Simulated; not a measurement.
# Zr4PAsS2, r2SCAN: a self-consistent calculation at fixed positions

Program: an electronic-structure code (development build), plane waves with its own PAW datasets. The cell is a crystal's, with a point defect. It was generated, and needn't be a real material.

## Input

Lengths are in Å, energies in eV and positions fractional. Keys for the starting density, mixing and convergence are left out.

```yaml
crystal:
  lattice:
    - [1.801897, 3.119685, 0.013977]
    - [-1.782752, 3.108632, -0.026307]
    - [0.143651, -0.025384, 13.041017]
  atoms:
    - { symbol: Zr, position: [0.331807, 0.334671, 0.100264] }
    - { symbol: Zr, position: [0.668047, 0.653974, 0.602821] }
    - { symbol: Zr, position: [0.339757, 0.322771, 0.398545] }
    - { symbol: Zr, position: [0.668945, 0.679672, 0.899194] }
    - { symbol: P, position: [0.016561, 0.986187, 0.996933] }
    - { symbol: As, position: [0.995734, 0.01285, 0.506232] }
    - { symbol: S, position: [0.678859, 0.664427, 0.243906] }
    - { symbol: S, position: [0.309615, 0.361565, 0.746668] }
kpoints:
  mp_grid: { grid: [6, 6, 2], shift: [0.0, 0.5, 0.5] }
magnetization:
  spin_polarized: false
scf:
  occupations: { method: fermi_dirac, width: 0.0442 }
  lower_state_search: "off"
hamiltonian:
  pseudopotentials: { kind: paw }
  xc: r2scan
total_charge: 1
basis:
  ecutwfc: 500
```

## Result

- Free energy: -24240.3939 eV per cell, -3030.0492 eV per atom (its zero depends on the PAW datasets)
- Energy extrapolated to zero smearing: -24240.3846 eV per cell
- Valence electrons: 79
- k-points at the start of the run: 36
- Spin: not polarised

Electrons near each atom are the smooth valence density's integral over a sphere (radii in Å: Zr 1.40, P 1.39, As 1.40, S 1.32). The spheres may overlap, only waves up to 11 Å⁻¹ are summed, and the values aren't ionic charges.

| Atom | Electrons |
|---|---|
| Zr 1 | 10.10 |
| Zr 2 | 10.27 |
| Zr 3 | 10.10 |
| Zr 4 | 10.15 |
| P 5 | 5.40 |
| As 6 | 15.10 |
| S 7 | 5.34 |
| S 8 | 5.34 |

Long-wave Fourier components of the smooth valence density, as its integral over the cell times exp(-iG·r), in electrons:

| h k l | d, Å | Re | Im |
|---|---|---|---|
| 0 0 1 | 13.039 | -9.63 | 0.78 |
| 0 0 2 | 6.519 | 19.4 | -1.56 |
| 0 0 3 | 4.346 | -8.73 | 1.52 |
| 0 0 4 | 3.260 | -2.31 | -0.62 |
| 1 0 0 | 3.115 | -2.11 | 0.18 |
| 1 1 0 | 3.114 | -2.99 | -0.46 |
| 0 1 0 | 3.098 | -2.73 | -0.56 |
| 1 0 1 | 3.041 | -15.5 | 0.31 |
| 1 1 -1 | 3.032 | -16.5 | 0.22 |
| 0 1 -1 | 3.029 | -0.05 | 1.83 |
| 1 1 1 | 3.026 | -1.41 | 1.49 |
| 1 0 -1 | 3.018 | -0.86 | -1.18 |
| 0 1 1 | 3.000 | -15.8 | 1.55 |
| 1 0 2 | 2.830 | 9.89 | -0.66 |

This state isn't known to be the ground state.
